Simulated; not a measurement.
# Ti4Zr4S8Se, a composed functional: a self-consistent calculation at fixed positions

Program: an electronic-structure code (development build), plane waves with its own PAW datasets. The cell is a crystal's, with a point defect. It was generated, and needn't be a real material.

## Input

Lengths are in Å, energies in eV and positions fractional. Keys for the starting density, mixing and convergence are left out.

```yaml
crystal:
  lattice:
    - [5.220351, 2.971888, 0.033296]
    - [-3.493029, 5.965938, -0.055745]
    - [-1.682835, 0.96744, 6.747137]
  atoms:
    - { symbol: Ti, position: [0.987856, 0.001527, 0.994482] }
    - { symbol: Ti, position: [0.999883, 0.504991, 0.997098] }
    - { symbol: Ti, position: [0.505474, 0.746154, 0.002164] }
    - { symbol: Ti, position: [0.504955, 0.251372, 0.001854] }
    - { symbol: Zr, position: [0.245103, 0.615168, 0.502724] }
    - { symbol: Zr, position: [0.250779, 0.122427, 0.500728] }
    - { symbol: Zr, position: [0.744703, 0.874402, 0.504431] }
    - { symbol: Zr, position: [0.746963, 0.378332, 0.500914] }
    - { symbol: S, position: [0.131523, 0.294631, 0.82769] }
    - { symbol: S, position: [0.138755, 0.799247, 0.820273] }
    - { symbol: S, position: [0.640227, 0.040835, 0.819777] }
    - { symbol: S, position: [0.634886, 0.540301, 0.823185] }
    - { symbol: S, position: [0.361461, 0.454603, 0.174907] }
    - { symbol: S, position: [0.358972, 0.952533, 0.183348] }
    - { symbol: S, position: [0.862614, 0.193774, 0.180938] }
    - { symbol: S, position: [0.867443, 0.702874, 0.175626] }
    - { symbol: Se, position: [0.312395, 0.510389, 0.840615] }
kpoints:
  mp_grid: { grid: [3, 3, 3], shift: [0.0, 0.0, 0.0] }
magnetization:
  spin_polarized: false
scf:
  occupations: { method: fermi_dirac }
  lower_state_search: "off"
hamiltonian:
  pseudopotentials: { kind: paw }
  xc: { exchange: rpbe, correlation: pbe }
basis:
  ecutwfc: 420
```

## Result

- Free energy: -39496.9804 eV per cell, -2323.3518 eV per atom (its zero depends on the PAW datasets)
- Energy extrapolated to zero smearing: -39496.7386 eV per cell
- Valence electrons: 160
- k-points at the start of the run: 14
- Spin: not polarised

Electrons near each atom are the smooth valence density's integral over a sphere (radii in Å: Ti 1.40, Zr 1.40, S 1.32, Se 1.40). The spheres may overlap, only waves up to 11 Å⁻¹ are summed, and the values aren't ionic charges.

| Atom | Electrons |
|---|---|
| Ti 1 | 11.64 |
| Ti 2 | 11.86 |
| Ti 3 | 11.74 |
| Ti 4 | 12.01 |
| Zr 5 | 10.18 |
| Zr 6 | 9.84 |
| Zr 7 | 9.85 |
| Zr 8 | 9.84 |
| S 9 | 6.39 |
| S 10 | 5.84 |
| S 11 | 5.67 |
| S 12 | 6.18 |
| S 13 | 5.84 |
| S 14 | 5.58 |
| S 15 | 5.64 |
| S 16 | 5.68 |
| Se 17 | 17.63 |

Long-wave Fourier components of the smooth valence density, as its integral over the cell times exp(-iG·r), in electrons:

| h k l | d, Å | Re | Im |
|---|---|---|---|
| 0 0 1 | 6.766 | 27.7 | 13.0 |
| 0 1 0 | 6.723 | -15.0 | 1.14 |
| 1 0 0 | 5.951 | -5.42 | -11.8 |
| 0 1 1 | 5.444 | -8.54 | -10.9 |
| 1 0 -1 | 4.803 | -12.4 | -1.67 |
| 1 1 0 | 4.501 | 5.90 | 13.2 |
| 1 -1 0 | 4.413 | 4.70 | 13.1 |
| 0 1 -1 | 4.295 | -6.20 | 11.6 |
| 1 -1 -1 | 4.217 | 13.4 | 3.56 |
| 1 0 1 | 4.195 | 7.41 | -8.69 |
| 1 1 1 | 3.843 | -5.56 | 11.5 |
| 1 1 -1 | 3.659 | 13.0 | 1.88 |
| 0 0 2 | 3.383 | 39.0 | 10.4 |
| 0 2 0 | 3.362 | 13.4 | -2.35 |

This state isn't known to be the ground state.
